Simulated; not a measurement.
# La2Co2AlC, PBE with spin-orbit coupling: a self-consistent calculation at fixed positions

Program: an electronic-structure code (development build), plane waves with its own PAW datasets. The cell is strained, with displaced atoms. It was generated, and needn't be a real material.

## Input

Lengths are in Å, energies in eV and positions fractional. Keys for the starting density, mixing and convergence are left out.

```yaml
crystal:
  lattice:
    - [-2.115772, 3.175809, 4.689474]
    - [4.317995, 0.02881, 0.020407]
    - [2.157884, 3.159552, -4.659155]
  atoms:
    - { symbol: La, position: [0.197404, 0.657658, 0.767529] }
    - { symbol: La, position: [0.856649, 0.329577, 0.202759] }
    - { symbol: Co, position: [0.27921, 0.011727, 0.24135], spin: 3, spin_axis: [0.35793, 0.52407, -0.77281] }
    - { symbol: Co, position: [0.7177, 0.978216, 0.726332], spin: 3, spin_axis: [0.35793, 0.52407, -0.77281] }
    - { symbol: Al, position: [0.531193, 0.544862, 0.476795] }
    - { symbol: C, position: [0.985032, 0.964436, 0.974338] }
kpoints:
  mp_grid: { grid: [4, 5, 4], shift: [0.0, 0.5, 0.0] }
magnetization:
  noncollinear: true
  spin_orbit: true
scf:
  occupations: { method: fermi_dirac, width: 0.0605 }
hamiltonian:
  pseudopotentials: { kind: paw_fr }
  xc: pbe
basis:
  ecutwfc: 420
```

## Result

- Free energy: -23553.2237 eV per cell, -3925.5373 eV per atom (its zero depends on the PAW datasets)
- Energy extrapolated to zero smearing: -23553.1891 eV per cell
- Valence electrons: 63
- k-points at the start of the run: 80
- Spin: spinor wavefunctions, with every site's spin moment under 0.01 μB

Electrons near each atom are the smooth valence density's integral over a sphere (radii in Å: La 1.40, Co 1.39, Al 1.40, C 1.06). The spheres may overlap, only waves up to 11 Å⁻¹ are summed, and the values aren't ionic charges.

| Atom | Electrons |
|---|---|
| La 1 | 8.17 |
| La 2 | 8.19 |
| Co 3 | 16.91 |
| Co 4 | 17.24 |
| Al 5 | 2.04 |
| C 6 | 4.11 |

Long-wave Fourier components of the smooth valence density, as its integral over the cell times exp(-iG·r), in electrons:

| h k l | d, Å | Re | Im |
|---|---|---|---|
| 1 0 0 | 5.271 | 2.87 | -0.60 |
| 0 0 1 | 5.225 | 3.18 | 0.41 |
| 1 0 -1 | 4.684 | 24.0 | -0.68 |
| 0 1 0 | 3.935 | 23.9 | 1.68 |
| 1 -1 -1 | 3.907 | 27.9 | -3.69 |
| 0 1 1 | 3.590 | -10.4 | -0.96 |
| 1 -1 0 | 3.546 | -8.77 | 1.93 |
| 1 0 1 | 3.167 | -13.7 | -2.86 |
| 1 1 0 | 2.868 | -1.00 | -0.29 |
| 1 -1 -2 | 2.831 | 8.41 | -3.58 |
| 0 1 -1 | 2.830 | 9.25 | -0.41 |
| 2 -1 -1 | 2.824 | 2.01 | -2.42 |
| 2 0 -1 | 2.812 | -12.1 | 3.61 |
| 1 0 -2 | 2.791 | -1.04 | 1.14 |

This state isn't known to be the ground state.
